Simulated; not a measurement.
# Ba8Sb15, r2SCAN: a self-consistent calculation at fixed positions

Program: an electronic-structure code (development build), plane waves with its own PAW datasets. The cell is a crystal's, with a point defect. It was generated, and needn't be a real material.

## Input

Lengths are in Å, energies in eV and positions fractional. Keys for the starting density, mixing and convergence are left out.

```yaml
crystal:
  lattice:
    - [10.448033, 0.005689, 0.002128]
    - [0.004788, 8.87974, -0.043264]
    - [-1.904491, -0.046916, 9.377108]
  atoms:
    - { symbol: Ba, position: [0.229738, 0.63038, 0.267118] }
    - { symbol: Ba, position: [0.213103, 0.132572, 0.286388] }
    - { symbol: Ba, position: [0.694544, 0.144805, 0.219206] }
    - { symbol: Ba, position: [0.702781, 0.624741, 0.285246] }
    - { symbol: Ba, position: [0.277695, 0.398138, 0.717651] }
    - { symbol: Ba, position: [0.276321, 0.878827, 0.741291] }
    - { symbol: Ba, position: [0.763274, 0.86119, 0.711969] }
    - { symbol: Ba, position: [0.808844, 0.371384, 0.726294] }
    - { symbol: Sb, position: [0.442434, 0.653782, 0.035175] }
    - { symbol: Sb, position: [0.400213, 0.133111, 0.063671] }
    - { symbol: Sb, position: [0.901125, 0.079187, 0.016339] }
    - { symbol: Sb, position: [0.880134, 0.63526, 0.02037] }
    - { symbol: Sb, position: [0.086842, 0.352598, 0.982362] }
    - { symbol: Sb, position: [0.092179, 0.839418, 0.999381] }
    - { symbol: Sb, position: [0.569023, 0.891208, 0.968255] }
    - { symbol: Sb, position: [0.59428, 0.350396, 0.019438] }
    - { symbol: Sb, position: [0.02136, 0.124123, 0.606534] }
    - { symbol: Sb, position: [0.02752, 0.605886, 0.653692] }
    - { symbol: Sb, position: [0.52421, 0.652177, 0.610546] }
    - { symbol: Sb, position: [0.533195, 0.123109, 0.608998] }
    - { symbol: Sb, position: [0.459425, 0.850044, 0.356955] }
    - { symbol: Sb, position: [0.985019, 0.371771, 0.373547] }
    - { symbol: Sb, position: [0.943007, 0.910258, 0.386817] }
kpoints:
  mp_grid: { grid: [2, 2, 2], shift: [0.5, 0.0, 0.5] }
magnetization:
  spin_polarized: false
scf:
  occupations: { method: fermi_dirac }
  lower_state_search: "off"
hamiltonian:
  pseudopotentials: { kind: paw }
  xc: r2scan
basis:
  ecutwfc: 500
```

## Result

- Free energy: -145216.0371 eV per cell, -6313.7407 eV per atom (its zero depends on the PAW datasets)
- Energy extrapolated to zero smearing: -145215.8793 eV per cell
- Valence electrons: 305
- k-points at the start of the run: 4
- Spin: not polarised

Electrons near each atom are the smooth valence density's integral over a sphere (radii in Å: Ba 1.40, Sb 1.40). The spheres may overlap, only waves up to 11 Å⁻¹ are summed, and the values aren't ionic charges.

| Atom | Electrons |
|---|---|
| Ba 1 | 7.39 |
| Ba 2 | 7.38 |
| Ba 3 | 7.54 |
| Ba 4 | 7.38 |
| Ba 5 | 7.35 |
| Ba 6 | 7.36 |
| Ba 7 | 7.40 |
| Ba 8 | 7.37 |
| Sb 9 | 13.17 |
| Sb 10 | 13.13 |
| Sb 11 | 13.04 |
| Sb 12 | 13.03 |
| Sb 13 | 13.00 |
| Sb 14 | 13.09 |
| Sb 15 | 13.16 |
| Sb 16 | 13.19 |
| Sb 17 | 13.10 |
| Sb 18 | 13.06 |
| Sb 19 | 13.10 |
| Sb 20 | 13.00 |
| Sb 21 | 13.08 |
| Sb 22 | 13.01 |
| Sb 23 | 13.03 |

Long-wave Fourier components of the smooth valence density, as the integral over the cell of the density times exp(-iG·r), in electrons:

| h k l | d, Å | Re | Im |
|---|---|---|---|
| 1 0 0 | 10.239 | 8.77 | 5.97 |
| 0 0 1 | 9.377 | 31.6 | -0.91 |
| 0 1 0 | 8.879 | 15.5 | 12.7 |
| 1 0 -1 | 7.722 | -10.9 | -0.85 |
| 1 -1 0 | 6.711 | -10.9 | 17.2 |
| 1 1 0 | 6.705 | -10.4 | -15.4 |
| 0 1 -1 | 6.479 | -2.58 | 6.27 |
| 0 1 1 | 6.416 | -2.77 | -10.3 |
| 1 0 1 | 6.318 | -11.1 | 3.98 |
| 1 1 -1 | 5.848 | 12.6 | 15.1 |
| 1 -1 -1 | 5.806 | 0.84 | -14.6 |
| 1 -1 1 | 5.165 | -0.54 | -15.7 |
| 1 1 1 | 5.131 | -4.70 | 8.25 |
| 2 0 0 | 5.120 | 73.0 | -1.65 |

This state isn't known to be the ground state.
